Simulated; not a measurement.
# VK3O8C, PBE: a self-consistent calculation at fixed positions

Program: an electronic-structure code (development build), plane waves with its own PAW datasets. The cell is strained, with displaced atoms. It was generated, and needn't be a real material.

## Input

Lengths are in Å, energies in eV and positions fractional. Keys for the starting density, mixing and convergence are left out.

```yaml
crystal:
  lattice:
    - [4.47222895, 4.62426003, 0.00412753]
    - [4.5501134, -4.6996564, -0.08196796]
    - [3.0897285, -0.06903445, -4.74378509]
  atoms:
    - { symbol: V, position: [0.40852829, 0.41791629, 0.79549189] }
    - { symbol: K, position: [0.0233495, 0.00500527, 0.69618155] }
    - { symbol: K, position: [0.77142163, 0.31401846, 0.16224148] }
    - { symbol: K, position: [0.35121666, 0.7780746, 0.15053738] }
    - { symbol: O, position: [0.30250676, 0.31521191, 0.15939086] }
    - { symbol: O, position: [0.6685697, 0.66324573, 0.7326937] }
    - { symbol: O, position: [0.64449337, 0.6413699, 0.36093717] }
    - { symbol: O, position: [0.93515488, 0.94216985, 0.29779025] }
    - { symbol: O, position: [0.44838903, 0.16717785, 0.67248052] }
    - { symbol: O, position: [0.15069263, 0.45053628, 0.69914406] }
    - { symbol: O, position: [0.65223339, 0.2321501, 0.73618517] }
    - { symbol: O, position: [0.24110062, 0.65854968, 0.71420841] }
    - { symbol: C, position: [0.75568104, 0.75773129, 0.43760458] }
kpoints:
  mp_grid: { grid: [3, 3, 4], shift: [0.0, 0.0, 0.5] }
magnetization:
  spin_polarized: false
scf:
  occupations: { method: fermi_dirac, width: 0.0223 }
hamiltonian:
  pseudopotentials: { kind: paw }
  xc: pbe
basis:
  ecutwfc: 420
```

## Result

- Free energy: -12317.0294 eV per cell, -947.4638 eV per atom (its zero depends on the PAW datasets)
- Energy extrapolated to zero smearing: -12317.0294 eV per cell
- Valence electrons: 92
- k-points at the start of the run: 18
- Spin: not polarised

Electrons near each atom are the smooth valence density's integral over a sphere (radii in Å: V 1.40, K 1.40, O 0.95, C 1.06). The spheres may overlap, only waves up to 11 Å⁻¹ are summed, and the values aren't ionic charges.

| Atom | Electrons |
|---|---|
| V 1 | 13.49 |
| K 2 | 7.84 |
| K 3 | 7.87 |
| K 4 | 7.86 |
| O 5 | 5.59 |
| O 6 | 5.80 |
| O 7 | 5.90 |
| O 8 | 5.78 |
| O 9 | 5.55 |
| O 10 | 5.62 |
| O 11 | 5.54 |
| O 12 | 5.62 |
| C 13 | 5.19 |

Long-wave Fourier components of the smooth valence density, as its integral over the cell times exp(-iG·r), in electrons:

| h k l | d, Å | Re | Im |
|---|---|---|---|
| 0 1 0 | 5.863 | -12.1 | -3.47 |
| 1 0 0 | 5.841 | -13.1 | -3.59 |
| 0 1 1 | 4.878 | 4.27 | -16.7 |
| 1 0 1 | 4.772 | 6.38 | -14.5 |
| 0 0 1 | 4.716 | -2.95 | 15.6 |
| 1 -1 0 | 4.661 | 16.9 | 1.37 |
| 1 1 1 | 4.329 | -12.3 | 0.77 |
| 1 1 0 | 3.759 | 13.5 | 9.95 |
| 1 -1 -1 | 3.346 | -8.68 | -1.96 |
| 1 -1 1 | 3.285 | -5.98 | 5.15 |
| 0 2 1 | 3.206 | 5.94 | 21.8 |
| 2 0 1 | 3.139 | 7.42 | 19.4 |
| 1 0 -1 | 3.092 | -13.0 | 0.58 |
| 0 1 -1 | 3.071 | -10.9 | 1.56 |

This state isn't known to be the ground state.
